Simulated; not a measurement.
# Nb2La3N5, r2SCAN with spin-orbit coupling: a self-consistent calculation at fixed positions

Program: an electronic-structure code (development build), plane waves with its own PAW datasets. The cell is a crystal's, with a point defect. It was generated, and needn't be a real material.

## Input

Lengths are in Å, energies in eV and positions fractional. Keys for the starting density, mixing and convergence are left out.

```yaml
crystal:
  lattice:
    - [0.060743, 4.005822, 0.022667]
    - [4.098418, 0.060743, 0.084855]
    - [1.869476, 1.977158, -10.495941]
  atoms:
    - { symbol: Nb, position: [0.385974, 0.415353, 0.204008] }
    - { symbol: Nb, position: [0.596993, 0.605674, 0.797451] }
    - { symbol: La, position: [0.0029, 0.020301, 0.99853] }
    - { symbol: La, position: [0.815146, 0.819611, 0.360016] }
    - { symbol: La, position: [0.18069, 0.183161, 0.639047] }
    - { symbol: "N", position: [0.700181, 0.695911, 0.605207] }
    - { symbol: "N", position: [0.916629, 0.41353, 0.170823] }
    - { symbol: "N", position: [0.412858, 0.913184, 0.164575] }
    - { symbol: "N", position: [0.09589, 0.587501, 0.83008] }
    - { symbol: "N", position: [0.585495, 0.089892, 0.834863] }
kpoints:
  mp_grid: { grid: [5, 5, 2], shift: [0.5, 0.5, 0.0] }
magnetization:
  noncollinear: true
  spin_orbit: true
scf:
  occupations: { method: cold, width: 0.0246 }
hamiltonian:
  pseudopotentials: { kind: paw_fr }
  xc: r2scan
total_charge: 1
basis:
  ecutwfc: 500
```

## Result

- Free energy: -29818.5300 eV per cell, -2981.8530 eV per atom (its zero depends on the PAW datasets)
- Energy extrapolated to zero smearing: -29818.5298 eV per cell
- Valence electrons: 83
- k-points at the start of the run: 26
- Spin: spinor wavefunctions, with every site's spin moment under 0.01 μB

Electrons near each atom are the smooth valence density's integral over a sphere (radii in Å: Nb 1.40, La 1.40, N 1.02). The spheres may overlap, only waves up to 11 Å⁻¹ are summed, and the values aren't ionic charges.

| Atom | Electrons |
|---|---|
| Nb 1 | 11.65 |
| Nb 2 | 11.82 |
| La 3 | 8.14 |
| La 4 | 8.13 |
| La 5 | 8.06 |
| N 6 | 4.78 |
| N 7 | 4.94 |
| N 8 | 4.89 |
| N 9 | 4.96 |
| N 10 | 4.91 |

Long-wave Fourier components of the smooth valence density, as its integral over the cell times exp(-iG·r), in electrons:

| h k l | d, Å | Re | Im |
|---|---|---|---|
| 0 0 1 | 10.543 | 10.2 | 2.97 |
| 0 0 2 | 5.271 | -20.3 | -4.05 |
| 0 1 0 | 4.050 | -4.90 | 4.02 |
| 0 1 1 | 3.989 | -3.50 | -3.69 |
| 1 0 0 | 3.941 | -4.22 | 2.77 |
| 1 0 1 | 3.927 | -4.51 | -4.85 |
| 0 1 -1 | 3.602 | 3.59 | -3.12 |
| 0 0 3 | 3.514 | -12.0 | 3.89 |
| 1 0 -1 | 3.494 | 3.90 | -2.11 |
| 0 1 2 | 3.477 | 5.11 | 1.21 |
| 1 0 2 | 3.464 | 3.24 | 2.15 |
| 0 1 -2 | 2.999 | 20.4 | -1.66 |
| 1 0 -2 | 2.918 | 19.1 | 0.74 |
| 1 1 1 | 2.906 | 14.2 | -0.38 |

A later search on this cell and these settings reached a state 1.2 meV per atom lower, so the state above isn't the ground state.
